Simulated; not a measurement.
# RuSr2H6, a composed functional: a self-consistent calculation at fixed positions

Program: an electronic-structure code (development build), plane waves with its own PAW datasets. The cell is strained, with displaced atoms. It was generated, and needn't be a real material.

## Input

Lengths are in Å, energies in eV and positions fractional. Keys for the starting density, mixing and convergence are left out.

```yaml
crystal:
  lattice:
    - [-0.016543, 3.902821, 3.968576]
    - [3.921872, 0.00752, 3.944512]
    - [3.937936, 3.894822, -0.008544]
  atoms:
    - { symbol: Ru, position: [0.982417, 0.011886, 0.007589] }
    - { symbol: Sr, position: [0.251305, 0.259563, 0.246531] }
    - { symbol: Sr, position: [0.76621, 0.738402, 0.748184] }
    - { symbol: H, position: [0.777186, 0.233684, 0.206798] }
    - { symbol: H, position: [0.226382, 0.770721, 0.212352] }
    - { symbol: H, position: [0.205907, 0.795282, 0.775695] }
    - { symbol: H, position: [0.773102, 0.21906, 0.788685] }
    - { symbol: H, position: [0.223975, 0.2153, 0.780222] }
    - { symbol: H, position: [0.765735, 0.768295, 0.238138] }
kpoints:
  mp_grid: { grid: [2, 2, 2], shift: [0, 0, 0] }
magnetization:
  spin_polarized: false
scf:
  occupations: { method: gaussian, width: 0.0503 }
hamiltonian:
  pseudopotentials: { kind: paw }
  xc: { exchange: pbesol, correlation: pbesol, exx: { coeff: 0.251 } }
basis:
  ecutwfc: 420
```

## Result

The hybrid ran on the mesh above. Its free energy and density were then corrected to a 4×4×4 mesh, by adding the change that a PBEsol run showed between the two meshes.

- Free energy: -12955.0194 eV per cell, -1439.4466 eV per atom (its zero depends on the PAW datasets)
- Valence electrons: 42
- k-points at the start of the run: 8
- Spin: not polarised

Electrons near each atom are the smooth valence density's integral over a sphere (radii in Å: Ru 1.40, Sr 1.40, H 0.66). The spheres may overlap, only waves up to 11 Å⁻¹ are summed, and the values aren't ionic charges.

| Atom | Electrons |
|---|---|
| Ru 1 | 15.56 |
| Sr 2 | 7.96 |
| Sr 3 | 7.96 |
| H 4 | 0.69 |
| H 5 | 0.66 |
| H 6 | 0.65 |
| H 7 | 0.69 |
| H 8 | 0.65 |
| H 9 | 0.64 |

Long-wave Fourier components of the smooth valence density, as its integral over the cell times exp(-iG·r), in electrons:

| h k l | d, Å | Re | Im |
|---|---|---|---|
| 1 0 0 | 4.558 | 14.3 | 1.43 |
| 0 0 1 | 4.545 | 13.9 | -0.62 |
| 1 1 1 | 4.533 | 14.0 | -0.13 |
| 0 1 0 | 4.521 | 12.8 | -0.96 |
| 1 1 0 | 3.961 | 1.59 | 0.88 |
| 0 1 1 | 3.938 | 1.57 | -1.68 |
| 1 0 1 | 3.895 | 1.62 | 1.36 |
| 1 0 -1 | 2.804 | 16.2 | 0.70 |
| 2 1 1 | 2.783 | 16.1 | 0.12 |
| 1 2 1 | 2.781 | 16.0 | -0.93 |
| 0 1 -1 | 2.772 | 16.0 | -0.71 |
| 1 -1 0 | 2.769 | 15.8 | 0.98 |
| 1 1 2 | 2.769 | 16.1 | -0.81 |
| 2 1 0 | 2.392 | 7.03 | 1.06 |

This state isn't known to be the ground state.
